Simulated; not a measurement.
# YbB2Ni3, r2SCAN +U with spin-orbit coupling: a self-consistent calculation at fixed positions

Program: an electronic-structure code (development build), plane waves with its own PAW datasets. The cell is a known structure type with other elements put in, at an estimated volume. It was generated, and needn't be a real material.

## Input

Lengths are in Å, energies in eV and positions fractional. Keys for the starting density, mixing and convergence are left out.

```yaml
crystal:
  lattice:
    - [2.613029, 4.525896, 0.0]
    - [-2.613029, 4.525896, 0.0]
    - [0.0, 0.0, 2.877494]
  atoms:
    - { symbol: Yb, position: [0.0, 0.0, 0.0] }
    - { symbol: B, position: [0.3333, 0.3334, 0.0] }
    - { symbol: B, position: [0.6666, 0.6667, 0.0] }
    - { symbol: Ni, position: [0.5, 0.5, 0.5] }
    - { symbol: Ni, position: [0.5, 0.0, 0.5] }
    - { symbol: Ni, position: [0.0, 0.5, 0.5] }
kpoints:
  mp_grid: { grid: [4, 4, 6], shift: [0.0, 0.0, 0.5] }
magnetization:
  noncollinear: true
  spin_orbit: true
scf:
  occupations: { method: fermi_dirac, width: 0.0534 }
hamiltonian:
  pseudopotentials: { kind: paw_fr }
  xc: r2scan
  hubbard:
    projectors: all-electron-ortho-atomic
    sites: [{ species: Yb, l: f, u: 1.61, j: 0.67 }]
basis:
  ecutwfc: 500
```

## Result

- Free energy: -31628.5488 eV per cell, -5271.4248 eV per atom (its zero depends on the PAW datasets)
- Energy extrapolated to zero smearing: -31628.5178 eV per cell
- Valence electrons: 84
- k-points at the start of the run: 21
- Spin: spinor wavefunctions, with every site's spin moment under 0.01 μB

Electrons near each atom are the smooth valence density's integral over a sphere (radii in Å: Yb 1.40, B 1.15, Ni 1.38). The spheres may overlap, only waves up to 11 Å⁻¹ are summed, and the values aren't ionic charges.

| Atom | Electrons |
|---|---|
| Yb 1 | 22.18 |
| B 2 | 2.93 |
| B 3 | 2.93 |
| Ni 4 | 18.22 |
| Ni 5 | 18.22 |
| Ni 6 | 18.22 |

Eigenvalues of the Hubbard occupation matrices (spin and orbital together):

- Yb 1 4f: 0.93 0.93 0.95 0.95 0.97 0.97 0.97 0.97 0.99 0.99 1.00 1.00 1.00 1.00

Long-wave Fourier components of the smooth valence density, as its integral over the cell times exp(-iG·r), in electrons:

| h k l | d, Å | Re | Im |
|---|---|---|---|
| 0 1 0 | 4.526 | 1.92 | 0.00 |
| 1 0 0 | 4.526 | 1.92 | 0.00 |
| 1 1 0 | 4.526 | 1.92 | 0.00 |
| 0 0 1 | 2.877 | -21.4 | 0.00 |
| 1 -1 0 | 2.613 | 4.34 | 0.00 |
| 1 2 0 | 2.613 | 4.34 | 0.00 |
| 2 1 0 | 2.613 | 4.34 | 0.00 |
| 0 1 1 | 2.428 | 25.4 | 0.00 |
| 0 1 -1 | 2.428 | 25.4 | 0.00 |
| 1 0 1 | 2.428 | 25.4 | 0.00 |
| 1 0 -1 | 2.428 | 25.4 | 0.00 |
| 1 1 1 | 2.428 | 25.4 | 0.00 |
| 1 1 -1 | 2.428 | 25.4 | 0.00 |
| 0 2 0 | 2.263 | 47.2 | 0.00 |

A later search on this cell and these settings reached a state 6.7 meV per atom lower, so the state above isn't the ground state.
